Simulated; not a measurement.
# Ga4N4O2, PBE0: a self-consistent calculation at fixed positions

Program: an electronic-structure code (development build), plane waves with its own PAW datasets. The cell is a known structure type with other elements put in, at an estimated volume. It was generated, and needn't be a real material.

## Input

Lengths are in Å, energies in eV and positions fractional. Keys for the starting density, mixing and convergence are left out.

```yaml
crystal:
  lattice:
    - [4.68095, 2.891084, 0.0]
    - [4.68095, -2.891084, 0.0]
    - [0.0, 0.0, -5.106785]
  atoms:
    - { symbol: Ga, position: [0.3276, 0.0264, 0.7163] }
    - { symbol: Ga, position: [0.6724, 0.9736, 0.2163] }
    - { symbol: Ga, position: [0.9736, 0.6724, 0.7163] }
    - { symbol: Ga, position: [0.0264, 0.3276, 0.2163] }
    - { symbol: "N", position: [0.3431, 0.0967, 0.3726] }
    - { symbol: "N", position: [0.6569, 0.9033, 0.8726] }
    - { symbol: "N", position: [0.9033, 0.6569, 0.3726] }
    - { symbol: "N", position: [0.0967, 0.3431, 0.8726] }
    - { symbol: O, position: [0.2073, 0.7927, 0.7642] }
    - { symbol: O, position: [0.7927, 0.2073, 0.2642] }
kpoints:
  mp_grid: { grid: [2, 2, 2], shift: [0, 0, 0] }
magnetization:
  spin_polarized: false
scf:
  occupations: { method: fermi_dirac, width: 0.0548 }
hamiltonian:
  pseudopotentials: { kind: paw }
  xc: pbe0
basis:
  ecutwfc: 420
```

## Result

The hybrid ran on the mesh above. Its free energy and density were then corrected to a 4×4×4 mesh, by adding the change that a PBE run showed between the two meshes.

- Free energy: -17794.9173 eV per cell, -1779.4917 eV per atom (its zero depends on the PAW datasets)
- Valence electrons: 84
- k-points at the start of the run: 6
- Spin: not polarised

Electrons near each atom are the smooth valence density's integral over a sphere (radii in Å: Ga 1.40, N 1.02, O 0.95). The spheres may overlap, only waves up to 11 Å⁻¹ are summed, and the values aren't ionic charges.

| Atom | Electrons |
|---|---|
| Ga 1 | 14.14 |
| Ga 2 | 14.14 |
| Ga 3 | 14.14 |
| Ga 4 | 14.14 |
| N 5 | 5.03 |
| N 6 | 5.03 |
| N 7 | 5.03 |
| N 8 | 5.03 |
| O 9 | 5.85 |
| O 10 | 5.85 |

Long-wave Fourier components of the smooth valence density, as its integral over the cell times exp(-iG·r), in electrons:

| h k l | d, Å | Re | Im |
|---|---|---|---|
| 0 1 0 | 4.920 | 16.6 | 0.00 |
| 1 0 0 | 4.920 | 16.6 | 0.00 |
| 1 1 0 | 4.681 | -31.3 | 0.00 |
| 0 1 1 | 3.543 | -21.8 | -3.49 |
| 0 1 -1 | 3.543 | 21.8 | -3.49 |
| 1 0 1 | 3.543 | 21.8 | 3.49 |
| 1 0 -1 | 3.543 | -21.8 | 3.49 |
| 1 -1 0 | 2.891 | -18.4 | 0.00 |
| 1 2 0 | 2.746 | -22.5 | 0.00 |
| 2 1 0 | 2.746 | -22.5 | 0.00 |
| 0 0 2 | 2.553 | -38.3 | -0.38 |
| 1 -1 1 | 2.516 | 26.1 | 14.3 |
| 1 -1 -1 | 2.516 | -26.1 | 14.3 |
| 0 2 0 | 2.460 | -0.62 | 0.00 |

This state isn't known to be the ground state.
